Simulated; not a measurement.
# LuSi2Ir2, r2SCAN: a self-consistent calculation at fixed positions

Program: an electronic-structure code (development build), plane waves with its own PAW datasets. The cell is a known structure type with other elements put in, at an estimated volume. It was generated, and needn't be a real material.

## Input

Lengths are in Å, energies in eV and positions fractional. Keys for the starting density, mixing and convergence are left out.

```yaml
crystal:
  lattice:
    - [0.0, 4.160072, 0.0]
    - [4.160072, 0.0, 0.0]
    - [2.080036, 2.080036, -4.736197]
  atoms:
    - { symbol: Lu, position: [0.0, 0.0, 0.0] }
    - { symbol: Si, position: [0.378, 0.378, 0.244] }
    - { symbol: Si, position: [0.622, 0.622, 0.756] }
    - { symbol: Ir, position: [0.75, 0.25, 0.5] }
    - { symbol: Ir, position: [0.25, 0.75, 0.5] }
kpoints:
  mp_grid: { grid: [5, 5, 4], shift: [0.0, 0.0, 0.5] }
magnetization:
  spin_polarized: false
scf:
  occupations: { method: fermi_dirac }
  lower_state_search: "off"
hamiltonian:
  pseudopotentials: { kind: paw }
  xc: r2scan
basis:
  ecutwfc: 500
```

## Result

- Free energy: -39924.7517 eV per cell, -7984.9503 eV per atom (its zero depends on the PAW datasets)
- Energy extrapolated to zero smearing: -39924.7221 eV per cell
- Valence electrons: 67
- k-points at the start of the run: 30
- Spin: not polarised

Electrons near each atom are the smooth valence density's integral over a sphere (radii in Å: Lu 1.40, Si 1.40, Ir 1.40). The spheres may overlap, only waves up to 11 Å⁻¹ are summed, and the values aren't ionic charges.

| Atom | Electrons |
|---|---|
| Lu 1 | 22.80 |
| Si 2 | 4.09 |
| Si 3 | 4.09 |
| Ir 4 | 16.29 |
| Ir 5 | 16.29 |

Long-wave Fourier components of the smooth valence density, as the integral over the cell of the density times exp(-iG·r), in electrons:

| h k l | d, Å | Re | Im |
|---|---|---|---|
| 0 0 1 | 4.736 | -5.98 | 0.00 |
| 0 1 0 | 3.809 | 16.7 | 0.00 |
| 0 1 1 | 3.809 | 16.7 | 0.00 |
| 1 0 0 | 3.809 | 16.7 | 0.00 |
| 1 0 1 | 3.809 | 16.7 | 0.00 |
| 1 1 1 | 2.942 | -0.68 | 0.00 |
| 1 -1 0 | 2.942 | -0.68 | 0.00 |
| 0 1 2 | 2.515 | 16.0 | 0.00 |
| 0 1 -1 | 2.515 | 16.0 | 0.00 |
| 1 0 2 | 2.515 | 16.0 | 0.00 |
| 1 0 -1 | 2.515 | 16.0 | 0.00 |
| 1 1 0 | 2.499 | 31.4 | 0.00 |
| 1 1 2 | 2.499 | 31.4 | 0.00 |
| 1 -1 1 | 2.499 | 31.4 | 0.00 |

This state isn't known to be the ground state.
